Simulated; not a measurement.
# Fe4O8H4, r2SCAN: a self-consistent calculation at fixed positions

Program: an electronic-structure code (development build), plane waves with its own PAW datasets. The cell matches entry 2211652 of the Crystallography Open Database, at 1.037 times its volume per atom.

## Input

Lengths are in Å, energies in eV and positions fractional. Keys for the starting density, mixing and convergence are left out.

```yaml
crystal:
  lattice:
    - [4.653886, 0.0, 0.0]
    - [0.0, 10.072168, 0.0]
    - [0.0, 0.0, 3.054546]
  atoms:
    - { symbol: Fe, position: [0.04893, 0.85366, 0.25] }
    - { symbol: Fe, position: [0.95107, 0.14634, 0.75] }
    - { symbol: Fe, position: [0.54893, 0.64634, 0.75] }
    - { symbol: Fe, position: [0.45107, 0.35366, 0.25] }
    - { symbol: O, position: [0.7057, 0.19914, 0.25] }
    - { symbol: O, position: [0.2943, 0.80086, 0.75] }
    - { symbol: O, position: [0.2057, 0.30086, 0.75] }
    - { symbol: O, position: [0.7943, 0.69914, 0.25] }
    - { symbol: O, position: [0.1987, 0.05298, 0.25] }
    - { symbol: O, position: [0.8013, 0.94702, 0.75] }
    - { symbol: O, position: [0.6987, 0.44702, 0.75] }
    - { symbol: O, position: [0.3013, 0.55298, 0.25] }
    - { symbol: H, position: [0.379, 0.082, 0.25] }
    - { symbol: H, position: [0.621, 0.918, 0.75] }
    - { symbol: H, position: [0.879, 0.418, 0.75] }
    - { symbol: H, position: [0.121, 0.582, 0.25] }
kpoints:
  mp_grid: { grid: [4, 2, 6], shift: [0.5, 0.5, 0.0] }
magnetization:
  spin_polarized: false
scf:
  occupations: { method: fermi_dirac }
  lower_state_search: "off"
hamiltonian:
  pseudopotentials: { kind: paw }
  xc: r2scan
basis:
  ecutwfc: 500
```

## Result

- Free energy: -22550.4521 eV per cell, -1409.4033 eV per atom (its zero depends on the PAW datasets)
- Energy extrapolated to zero smearing: -22550.2495 eV per cell
- Valence electrons: 116
- k-points at the start of the run: 8
- Spin: not polarised

Electrons near each atom are the smooth valence density's integral over a sphere (radii in Å: Fe 1.40, O 0.95, H 0.66). The spheres may overlap, only waves up to 11 Å⁻¹ are summed, and the values aren't ionic charges.

| Atom | Electrons |
|---|---|
| Fe 1 | 15.85 |
| Fe 2 | 15.85 |
| Fe 3 | 15.85 |
| Fe 4 | 15.85 |
| O 5 | 5.63 |
| O 6 | 5.63 |
| O 7 | 5.63 |
| O 8 | 5.63 |
| O 9 | 5.93 |
| O 10 | 5.93 |
| O 11 | 5.93 |
| O 12 | 5.93 |
| H 13 | 1.29 |
| H 14 | 1.29 |
| H 15 | 1.29 |
| H 16 | 1.29 |

Long-wave Fourier components of the smooth valence density, as its integral over the cell times exp(-iG·r), in electrons:

| h k l | d, Å | Re | Im |
|---|---|---|---|
| 0 2 0 | 5.036 | -13.5 | 0.00 |
| 1 1 0 | 4.225 | 33.0 | 0.00 |
| 1 -1 0 | 4.225 | 33.0 | 0.00 |
| 1 2 0 | 3.418 | 12.3 | 0.00 |
| 1 -2 0 | 3.418 | -12.3 | 0.00 |
| 1 3 0 | 2.723 | -31.2 | 0.00 |
| 1 -3 0 | 2.723 | -31.2 | 0.00 |
| 0 2 1 | 2.612 | 18.9 | 0.00 |
| 0 2 -1 | 2.612 | -18.9 | 0.00 |
| 1 0 1 | 2.554 | -13.6 | 0.00 |
| 1 0 -1 | 2.554 | 13.6 | 0.00 |
| 0 4 0 | 2.518 | -27.5 | 0.00 |
| 1 1 1 | 2.475 | 33.3 | 0.00 |
| 1 1 -1 | 2.475 | -33.3 | 0.00 |

This state isn't known to be the ground state.
